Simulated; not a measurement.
# Sr2NaF6Ti, r2SCAN: a self-consistent calculation at fixed positions

Program: an electronic-structure code (development build), plane waves with its own PAW datasets. The cell is a known structure type with other elements put in, at an estimated volume. It was generated, and needn't be a real material.

## Input

Lengths are in Å, energies in eV and positions fractional. Keys for the starting density, mixing and convergence are left out.

```yaml
crystal:
  lattice:
    - [0.0, 4.13414572, 4.13414572]
    - [4.13414572, 0.0, 4.13414572]
    - [4.13414572, 4.13414572, 0.0]
  symmetry: { detect: false, time_reversal: true }
  atoms:
    - { symbol: Sr, position: [0.25, 0.25, 0.25] }
    - { symbol: Sr, position: [0.75, 0.75, 0.75] }
    - { symbol: Na, position: [0.5, 0.5, 0.5] }
    - { symbol: F, position: [0.76, 0.24, 0.24] }
    - { symbol: F, position: [0.24, 0.76, 0.24] }
    - { symbol: F, position: [0.24, 0.76, 0.76] }
    - { symbol: F, position: [0.76, 0.24, 0.76] }
    - { symbol: F, position: [0.24, 0.24, 0.76] }
    - { symbol: F, position: [0.76, 0.76, 0.24] }
    - { symbol: Ti, position: [0.0, 0.0, 0.0], spin: 1.0 }
kpoints:
  mp_grid: { grid: [4, 4, 4], shift: [0.0, 0.0, 0.0] }
magnetization:
  spin_polarized: true
  magnetic_field: -3.18
scf:
  occupations: { method: fermi_dirac }
  lower_state_search: standard
hamiltonian:
  pseudopotentials: { kind: paw }
  xc: r2scan
basis:
  ecutwfc: 500
```

## Result

- Free energy: -15975.4445 eV per cell, -1597.5445 eV per atom (its zero depends on the PAW datasets)
- Energy extrapolated to zero smearing: -15975.3922 eV per cell
- Valence electrons: 83
- k-points at the start of the run: 36
- Spin: collinear
- Total spin moment of the cell: about -2.3 μB

Electrons near each atom are the smooth valence density's integral over a sphere (radii in Å: Sr 1.40, Na 1.40, F 0.96, Ti 1.40). The spheres may overlap, only waves up to 11 Å⁻¹ are summed, and the values aren't ionic charges. The spin moments are the program's own, from other spheres that don't overlap.

| Atom | Electrons | Spin moment, μB |
|---|---|---|
| Sr 1 | 7.96 | -0.07 |
| Sr 2 | 7.96 | -0.07 |
| Na 3 | 8.82 | 0.00 |
| F 4 | 6.77 | -0.02 |
| F 5 | 6.77 | -0.02 |
| F 6 | 6.77 | -0.02 |
| F 7 | 6.77 | -0.02 |
| F 8 | 6.77 | -0.02 |
| F 9 | 6.77 | -0.02 |
| Ti 10 | 11.89 | -1.27 |

Long-wave Fourier components of the smooth valence density, as its integral over the cell times exp(-iG·r), in electrons:

| h k l | d, Å | Re | Im |
|---|---|---|---|
| 0 0 1 | 4.774 | 4.23 | 0.00 |
| 0 1 0 | 4.774 | 4.23 | 0.00 |
| 1 0 0 | 4.774 | 4.27 | 0.00 |
| 1 1 1 | 4.774 | 4.23 | 0.00 |
| 0 1 1 | 4.134 | 16.6 | 0.00 |
| 1 0 1 | 4.134 | 16.6 | 0.00 |
| 1 1 0 | 4.134 | 16.6 | 0.00 |
| 1 2 1 | 2.923 | 12.1 | 0.00 |
| 2 1 1 | 2.923 | 12.2 | 0.00 |
| 0 1 -1 | 2.923 | 12.1 | 0.00 |
| 1 0 -1 | 2.923 | 12.2 | 0.00 |
| 1 1 2 | 2.923 | 12.1 | 0.00 |
| 1 -1 0 | 2.923 | 12.2 | 0.00 |
| 0 1 2 | 2.493 | -0.37 | 0.00 |

This state isn't known to be the ground state.
